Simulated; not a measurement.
# Bi4La2Au2, a composed functional: a self-consistent calculation at fixed positions

Program: an electronic-structure code (development build), plane waves with its own PAW datasets. The cell is strained, with displaced atoms. It was generated, and needn't be a real material.

## Input

Lengths are in Å, energies in eV and positions fractional. Keys for the starting density, mixing and convergence are left out.

```yaml
crystal:
  lattice:
    - [4.637559, -0.018881, -0.021315]
    - [-0.018881, 4.593435, 0.056891]
    - [-0.04581, 0.122274, 9.612296]
  atoms:
    - { symbol: Bi, position: [0.259826, 0.249811, 0.831621] }
    - { symbol: Bi, position: [0.769027, 0.761842, 0.176867] }
    - { symbol: La, position: [0.752206, 0.756406, 0.763041] }
    - { symbol: La, position: [0.240936, 0.255992, 0.232471] }
    - { symbol: Bi, position: [0.743277, 0.249679, 0.481443] }
    - { symbol: Bi, position: [0.25242, 0.750365, 0.502678] }
    - { symbol: Au, position: [0.728378, 0.24993, 0.015029] }
    - { symbol: Au, position: [0.223259, 0.773386, 0.994331] }
kpoints:
  mp_grid: { grid: [4, 4, 2], shift: [0.5, 0.0, 0.5] }
magnetization:
  spin_polarized: false
scf:
  occupations: { method: fermi_dirac }
  lower_state_search: "off"
hamiltonian:
  pseudopotentials: { kind: paw }
  xc: { exchange: rpbe, correlation: pbe }
basis:
  ecutwfc: 420
```

## Result

- Free energy: -88498.5937 eV per cell, -11062.3242 eV per atom (its zero depends on the PAW datasets)
- Energy extrapolated to zero smearing: -88498.5465 eV per cell
- Valence electrons: 120
- k-points at the start of the run: 16
- Spin: not polarised

Electrons near each atom are the smooth valence density's integral over a sphere (radii in Å: Bi 1.40, La 1.40, Au 1.40). The spheres may overlap, only waves up to 11 Å⁻¹ are summed, and the values aren't ionic charges.

| Atom | Electrons |
|---|---|
| Bi 1 | 13.03 |
| Bi 2 | 13.04 |
| La 3 | 8.26 |
| La 4 | 8.31 |
| Bi 5 | 12.90 |
| Bi 6 | 12.89 |
| Au 7 | 18.02 |
| Au 8 | 18.03 |

Long-wave Fourier components of the smooth valence density, as its integral over the cell times exp(-iG·r), in electrons:

| h k l | d, Å | Re | Im |
|---|---|---|---|
| 0 0 1 | 9.610 | 23.1 | -2.77 |
| 0 0 2 | 4.805 | 26.5 | 0.71 |
| 1 0 0 | 4.637 | 0.98 | -0.02 |
| 0 1 0 | 4.592 | 3.14 | -0.23 |
| 1 0 -1 | 4.192 | -7.98 | 1.04 |
| 0 1 1 | 4.184 | 5.26 | -0.98 |
| 1 0 1 | 4.162 | 10.7 | -2.23 |
| 0 1 -1 | 4.104 | -0.45 | -0.71 |
| 0 1 2 | 3.362 | 13.2 | -0.82 |
| 1 0 -2 | 3.352 | -14.4 | -0.22 |
| 1 0 2 | 3.321 | 12.8 | -2.07 |
| 0 1 -2 | 3.279 | -9.96 | -0.19 |
| 1 -1 0 | 3.276 | -15.4 | -6.24 |
| 1 1 0 | 3.250 | 16.2 | 4.53 |

This state isn't known to be the ground state.
